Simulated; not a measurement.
# Hg2Be8PdCs2, a composed functional: a self-consistent calculation at fixed positions

Program: an electronic-structure code (development build), plane waves with its own PAW datasets. The cell is a known structure type with other elements put in, at an estimated volume. It was generated, and needn't be a real material.

## Input

Lengths are in Å, energies in eV and positions fractional. Keys for the starting density, mixing and convergence are left out.

```yaml
crystal:
  lattice:
    - [4.846946, 2.886939, 0.0]
    - [4.846946, -2.886939, 0.0]
    - [2.842597, 0.0, -7.826968]
  atoms:
    - { symbol: Hg, position: [0.1336, 0.1336, 0.6018] }
    - { symbol: Hg, position: [0.8664, 0.8664, 0.3982] }
    - { symbol: Be, position: [0.9191, 0.9191, 0.691] }
    - { symbol: Be, position: [0.0809, 0.0809, 0.309] }
    - { symbol: Be, position: [0.8981, 0.3693, 0.865] }
    - { symbol: Be, position: [0.6307, 0.1019, 0.135] }
    - { symbol: Be, position: [0.1019, 0.6307, 0.135] }
    - { symbol: Be, position: [0.3693, 0.8981, 0.865] }
    - { symbol: Pd, position: [0.0, 0.0, 0.0] }
    - { symbol: Cs, position: [0.3732, 0.3732, 0.8335] }
    - { symbol: Cs, position: [0.6268, 0.6268, 0.1665] }
    - { symbol: Be, position: [0.3472, 0.3472, 0.499] }
    - { symbol: Be, position: [0.6528, 0.6528, 0.501] }
kpoints:
  mp_grid: { grid: [4, 4, 3], shift: [0.0, 0.0, 0.5] }
magnetization:
  spin_polarized: false
scf:
  occupations: { method: fermi_dirac }
  lower_state_search: "off"
hamiltonian:
  pseudopotentials: { kind: paw }
  xc:
    exchange: { pbe: { weight: 1.0, kappa: 0.454, mu: 0.2559 } }
    correlation: { pbe: { weight: 1.0, beta: 0.0524 } }
basis:
  ecutwfc: 420
```

## Result

- Free energy: -46814.3120 eV per cell, -3601.1009 eV per atom (its zero depends on the PAW datasets)
- Energy extrapolated to zero smearing: -46814.2290 eV per cell
- Valence electrons: 92
- k-points at the start of the run: 17
- Spin: not polarised

Electrons near each atom are the smooth valence density's integral over a sphere (radii in Å: Hg 1.40, Be 1.31, Pd 1.40, Cs 1.40). The spheres may overlap, only waves up to 11 Å⁻¹ are summed, and the values aren't ionic charges.

| Atom | Electrons |
|---|---|
| Hg 1 | 19.09 |
| Hg 2 | 19.09 |
| Be 3 | 2.16 |
| Be 4 | 2.16 |
| Be 5 | 2.23 |
| Be 6 | 2.23 |
| Be 7 | 2.23 |
| Be 8 | 2.23 |
| Pd 9 | 18.02 |
| Cs 10 | 6.85 |
| Cs 11 | 6.85 |
| Be 12 | 2.16 |
| Be 13 | 2.16 |

Long-wave Fourier components of the smooth valence density, as its integral over the cell times exp(-iG·r), in electrons:

| h k l | d, Å | Re | Im |
|---|---|---|---|
| 0 0 1 | 7.827 | -5.49 | 0.00 |
| 0 1 0 | 4.877 | 30.3 | 0.00 |
| 1 0 0 | 4.877 | 30.3 | 0.00 |
| 1 1 1 | 4.695 | 29.1 | 0.00 |
| 1 1 0 | 4.556 | 11.0 | 0.00 |
| 0 1 1 | 4.527 | 14.7 | 0.00 |
| 1 0 1 | 4.527 | 14.7 | 0.00 |
| 0 0 2 | 3.913 | 18.2 | 0.00 |
| 0 1 -1 | 3.837 | -22.6 | 0.00 |
| 1 0 -1 | 3.837 | -22.6 | 0.00 |
| 1 1 2 | 3.647 | -18.8 | 0.00 |
| 1 1 -1 | 3.458 | 4.38 | 0.00 |
| 0 1 2 | 3.367 | 4.39 | 0.00 |
| 1 0 2 | 3.367 | 4.39 | 0.00 |

This state isn't known to be the ground state.
